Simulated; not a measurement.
# BaAs2, PBEsol: a self-consistent calculation at fixed positions

Program: an electronic-structure code (development build), plane waves with its own PAW datasets. The cell is a known structure type with other elements put in, at an estimated volume. It was generated, and needn't be a real material.

## Input

Lengths are in Å, energies in eV and positions fractional. Keys for the starting density, mixing and convergence are left out.

```yaml
crystal:
  lattice:
    - [0.0, 3.456156, 3.456156]
    - [3.456156, 0.0, 3.456156]
    - [3.456156, 3.456156, 0.0]
  atoms:
    - { symbol: Ba, position: [0.0, 0.0, 0.0] }
    - { symbol: As, position: [0.25, 0.25, 0.25] }
    - { symbol: As, position: [0.75, 0.75, 0.75] }
kpoints:
  mp_grid: { grid: [5, 5, 5], shift: [0.0, 0.0, 0.0] }
magnetization:
  spin_polarized: false
scf:
  occupations: { method: fermi_dirac }
  lower_state_search: "off"
hamiltonian:
  pseudopotentials: { kind: paw }
  xc: pbesol
basis:
  ecutwfc: 420
```

## Result

- Free energy: -15488.3307 eV per cell, -5162.7769 eV per atom (its zero depends on the PAW datasets)
- Energy extrapolated to zero smearing: -15488.2961 eV per cell
- Valence electrons: 40
- k-points at the start of the run: 10
- Spin: not polarised

Electrons near each atom are the smooth valence density's integral over a sphere (radii in Å: Ba 1.40, As 1.40). The spheres may overlap, only waves up to 11 Å⁻¹ are summed, and the values aren't ionic charges.

| Atom | Electrons |
|---|---|
| Ba 1 | 7.57 |
| As 2 | 13.84 |
| As 3 | 13.84 |

Long-wave Fourier components of the smooth valence density, as its integral over the cell times exp(-iG·r), in electrons:

| h k l | d, Å | Re | Im |
|---|---|---|---|
| 0 0 1 | 3.991 | 5.21 | 0.00 |
| 0 1 0 | 3.991 | 5.21 | 0.00 |
| 1 0 0 | 3.991 | 5.21 | 0.00 |
| 1 1 1 | 3.991 | 5.21 | 0.00 |
| 0 1 1 | 3.456 | -17.5 | 0.00 |
| 1 0 1 | 3.456 | -17.5 | 0.00 |
| 1 1 0 | 3.456 | -17.5 | 0.00 |
| 0 1 -1 | 2.444 | 19.3 | 0.00 |
| 1 0 -1 | 2.444 | 19.3 | 0.00 |
| 1 1 2 | 2.444 | 19.3 | 0.00 |
| 1 2 1 | 2.444 | 19.3 | 0.00 |
| 1 -1 0 | 2.444 | 19.3 | 0.00 |
| 2 1 1 | 2.444 | 19.3 | 0.00 |
| 0 1 2 | 2.084 | 1.15 | 0.00 |

This state isn't known to be the ground state.
